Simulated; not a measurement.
# Cs2Rh4H6, r2SCAN: a self-consistent calculation at fixed positions

Program: an electronic-structure code (development build), plane waves with its own PAW datasets. The cell is a known structure type with other elements put in, then strained and with its atoms displaced. It was generated, and needn't be a real material.

## Input

Lengths are in Å, energies in eV and positions fractional. Keys for the starting density, mixing and convergence are left out.

```yaml
crystal:
  lattice:
    - [-0.019677, 4.504603, -0.05816]
    - [4.486751, -0.019677, -0.055514]
    - [2.331525, 2.345121, -7.977494]
  atoms:
    - { symbol: Cs, position: [0.85296, 0.128177, 0.742935] }
    - { symbol: Cs, position: [0.125942, 0.863488, 0.239541] }
    - { symbol: Rh, position: [0.726864, 0.480618, 0.086438] }
    - { symbol: Rh, position: [0.43171, 0.703407, 0.575634] }
    - { symbol: Rh, position: [0.315026, 0.514877, 0.909623] }
    - { symbol: Rh, position: [0.551398, 0.294841, 0.400837] }
    - { symbol: H, position: [0.617279, 0.387203, 0.249682] }
    - { symbol: H, position: [0.371207, 0.649905, 0.740058] }
    - { symbol: H, position: [0.515259, 0.524003, 0.004823] }
    - { symbol: H, position: [0.473684, 0.995889, 0.506667] }
    - { symbol: H, position: [0.026797, 0.504978, 0.004464] }
    - { symbol: H, position: [0.496496, 0.516349, 0.495795] }
kpoints:
  mp_grid: { grid: [4, 4, 3], shift: [0.5, 0.5, 0.0] }
magnetization:
  spin_polarized: false
scf:
  occupations: { method: fermi_dirac }
  lower_state_search: "off"
hamiltonian:
  pseudopotentials: { kind: paw }
  xc: r2scan
basis:
  ecutwfc: 500
```

## Result

- Free energy: -37108.7926 eV per cell, -3092.3994 eV per atom (its zero depends on the PAW datasets)
- Energy extrapolated to zero smearing: -37108.7432 eV per cell
- Valence electrons: 92
- k-points at the start of the run: 24
- Spin: not polarised

Electrons near each atom are the smooth valence density's integral over a sphere (radii in Å: Cs 1.40, Rh 1.40, H 0.66). The spheres may overlap, only waves up to 11 Å⁻¹ are summed, and the values aren't ionic charges.

| Atom | Electrons |
|---|---|
| Cs 1 | 6.73 |
| Cs 2 | 6.74 |
| Rh 3 | 17.55 |
| Rh 4 | 17.65 |
| Rh 5 | 17.37 |
| Rh 6 | 17.50 |
| H 7 | 1.66 |
| H 8 | 1.29 |
| H 9 | 1.25 |
| H 10 | 1.37 |
| H 11 | 1.35 |
| H 12 | 1.42 |

Long-wave Fourier components of the smooth valence density, as its integral over the cell times exp(-iG·r), in electrons:

| h k l | d, Å | Re | Im |
|---|---|---|---|
| 0 0 1 | 7.917 | 0.07 | -1.71 |
| 1 0 1 | 4.362 | 29.0 | 1.72 |
| 0 1 1 | 4.344 | -26.5 | -0.33 |
| 1 0 0 | 4.302 | -28.5 | -0.19 |
| 0 1 0 | 4.288 | -30.2 | 0.18 |
| 0 0 2 | 3.958 | 15.7 | 0.81 |
| 1 0 2 | 3.471 | -5.38 | -6.42 |
| 0 1 2 | 3.461 | -1.02 | 1.65 |
| 1 0 -1 | 3.383 | 2.91 | 2.32 |
| 0 1 -1 | 3.377 | -6.68 | -1.29 |
| 1 -1 0 | 3.193 | 0.93 | -0.52 |
| 1 1 1 | 3.163 | -6.34 | 0.17 |
| 1 1 2 | 2.975 | -30.1 | -1.83 |
| 1 -1 1 | 2.962 | -24.5 | -0.82 |

This state isn't known to be the ground state.
